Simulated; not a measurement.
# Sb6CsI, r2SCAN: a self-consistent calculation at fixed positions

Program: an electronic-structure code (development build), plane waves with its own PAW datasets. The cell is a known structure type with other elements put in, at an estimated volume, with no exact symmetry. It was generated, and needn't be a real material.

## Input

Lengths are in Å, energies in eV and positions fractional. Keys for the starting density, mixing and convergence are left out.

```yaml
crystal:
  lattice:
    - [6.37045522, -0.11234036, -0.0723107]
    - [-0.83287932, 6.56474738, 0.06224648]
    - [-0.77826836, -0.7701986, 6.37857244]
  atoms:
    - { symbol: Sb, position: [0.07296, 0.801598, 0.697215] }
    - { symbol: Sb, position: [0.710162, 0.074032, 0.810235] }
    - { symbol: Sb, position: [0.816406, 0.716887, 0.069715] }
    - { symbol: Sb, position: [0.911992, 0.187661, 0.305456] }
    - { symbol: Sb, position: [0.308162, 0.918431, 0.19621] }
    - { symbol: Sb, position: [0.184631, 0.308181, 0.928451] }
    - { symbol: Cs, position: [0.489175, 0.486651, 0.502882] }
    - { symbol: I, position: [0.007149, 0.01077, 0.995446] }
kpoints:
  mp_grid: { grid: [3, 3, 3], shift: [0.5, 0.0, 0.5] }
magnetization:
  spin_polarized: false
scf:
  occupations: { method: fermi_dirac }
  lower_state_search: "off"
hamiltonian:
  pseudopotentials: { kind: paw }
  xc: r2scan
basis:
  ecutwfc: 500
```

## Result

- Free energy: -52187.4811 eV per cell, -6523.4351 eV per atom (its zero depends on the PAW datasets)
- Energy extrapolated to zero smearing: -52187.3742 eV per cell
- Valence electrons: 116
- k-points at the start of the run: 14
- Spin: not polarised

Electrons near each atom are the smooth valence density's integral over a sphere (radii in Å: Sb 1.40, Cs 1.40, I 1.40). The spheres may overlap, only waves up to 11 Å⁻¹ are summed, and the values aren't ionic charges.

| Atom | Electrons |
|---|---|
| Sb 1 | 13.27 |
| Sb 2 | 13.48 |
| Sb 3 | 13.41 |
| Sb 4 | 13.24 |
| Sb 5 | 13.29 |
| Sb 6 | 13.46 |
| Cs 7 | 6.70 |
| I 8 | 16.83 |

Long-wave Fourier components of the smooth valence density, as its integral over the cell times exp(-iG·r), in electrons:

| h k l | d, Å | Re | Im |
|---|---|---|---|
| 0 1 0 | 6.506 | 32.9 | -0.15 |
| 0 0 1 | 6.375 | 31.9 | 0.56 |
| 1 0 0 | 6.239 | 33.2 | 0.34 |
| 1 -1 0 | 4.906 | 16.8 | 2.95 |
| 0 1 -1 | 4.839 | 18.2 | 1.23 |
| 1 0 -1 | 4.822 | 19.2 | -2.21 |
| 0 1 1 | 4.314 | 15.6 | -0.96 |
| 1 1 0 | 4.186 | 16.0 | 2.39 |
| 1 0 1 | 4.168 | 15.6 | 1.96 |
| 1 -1 -1 | 3.941 | 17.9 | 0.41 |
| 1 -1 1 | 3.837 | 17.9 | 3.58 |
| 1 1 -1 | 3.810 | 15.7 | -0.22 |
| 1 1 1 | 3.253 | -40.9 | -0.45 |
| 0 2 0 | 3.253 | -5.51 | 1.19 |

This state isn't known to be the ground state.
